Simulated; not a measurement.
# Fe2AsMn2, r2SCAN with spin-orbit coupling: a self-consistent calculation at fixed positions

Program: an electronic-structure code (development build), plane waves with its own PAW datasets. The cell is a crystal's, with a point defect. It was generated, and needn't be a real material.

## Input

Lengths are in Å, energies in eV and positions fractional. Keys for the starting density, mixing and convergence are left out.

```yaml
crystal:
  lattice:
    - [3.726532, 0.014201, -0.002326]
    - [0.014201, 3.749892, 0.042493]
    - [-0.003725, 0.068057, 5.73306]
  atoms:
    - { symbol: Fe, position: [0.970925, 0.976545, 0.017047], spin: 4, spin_axis: [-0.00065, 0.01187, 0.99993] }
    - { symbol: Fe, position: [0.521121, 0.496995, 0.973282], spin: 4, spin_axis: [-0.00065, 0.01187, 0.99993] }
    - { symbol: As, position: [0.501515, 0.00837, 0.265241] }
    - { symbol: Mn, position: [0.004382, 0.549596, 0.316752], spin: 4.5, spin_axis: [-0.00065, 0.01187, 0.99993] }
    - { symbol: Mn, position: [0.477958, 0.006329, 0.704112], spin: 4.5, spin_axis: [-0.00065, 0.01187, 0.99993] }
kpoints:
  mp_grid: { grid: [5, 5, 3], shift: [0.0, 0.0, 0.0] }
magnetization:
  noncollinear: true
  spin_orbit: true
scf:
  occupations: { method: fermi_dirac }
hamiltonian:
  pseudopotentials: { kind: paw_fr }
  xc: r2scan
basis:
  ecutwfc: 500
```

## Result

- Free energy: -21634.5438 eV per cell, -4326.9088 eV per atom (its zero depends on the PAW datasets)
- Energy extrapolated to zero smearing: -21634.4749 eV per cell
- Valence electrons: 77
- k-points at the start of the run: 75
- Spin: spinor wavefunctions
- Total spin moment of the cell: about (0.0, 0.1, 13.0) μB

Electrons near each atom are the smooth valence density's integral over a sphere (radii in Å: Fe 1.40, As 1.40, Mn 1.40). The spheres may overlap, only waves up to 11 Å⁻¹ are summed, and the values aren't ionic charges. The spin moments are the program's own, under a smooth weight round each atom that overlaps its neighbours', so an atom can show some of a neighbour's spin and they needn't add up to the total.

| Atom | Electrons | Spin moment (x, y, z), μB |
|---|---|---|
| Fe 1 | 16.03 | 0.00, 0.03, 2.44 |
| Fe 2 | 15.76 | 0.00, 0.03, 2.71 |
| As 3 | 14.60 | 0.00, 0.00, 0.02 |
| Mn 4 | 14.32 | 0.00, 0.04, 3.59 |
| Mn 5 | 14.25 | 0.00, 0.04, 3.62 |

Long-wave Fourier components of the smooth valence density, as its integral over the cell times exp(-iG·r), in electrons:

| h k l | d, Å | Re | Im |
|---|---|---|---|
| 0 0 1 | 5.732 | 18.2 | -11.6 |
| 0 1 0 | 3.749 | 11.8 | 4.21 |
| 1 0 0 | 3.726 | -11.3 | 2.23 |
| 0 1 1 | 3.171 | 3.21 | 6.28 |
| 1 0 -1 | 3.126 | -1.42 | 16.9 |
| 1 0 1 | 3.122 | 0.97 | -8.48 |
| 0 1 -1 | 3.105 | -3.02 | -5.53 |
| 0 0 2 | 2.866 | -3.54 | 5.15 |
| 1 1 0 | 2.653 | -7.29 | 5.13 |
| 1 -1 0 | 2.633 | -6.80 | -6.01 |
| 1 1 1 | 2.422 | 30.4 | 9.41 |
| 1 -1 -1 | 2.408 | 27.0 | -8.04 |
| 1 1 -1 | 2.394 | 20.9 | -7.10 |
| 1 -1 1 | 2.377 | 24.9 | 8.65 |

This state isn't known to be the ground state.
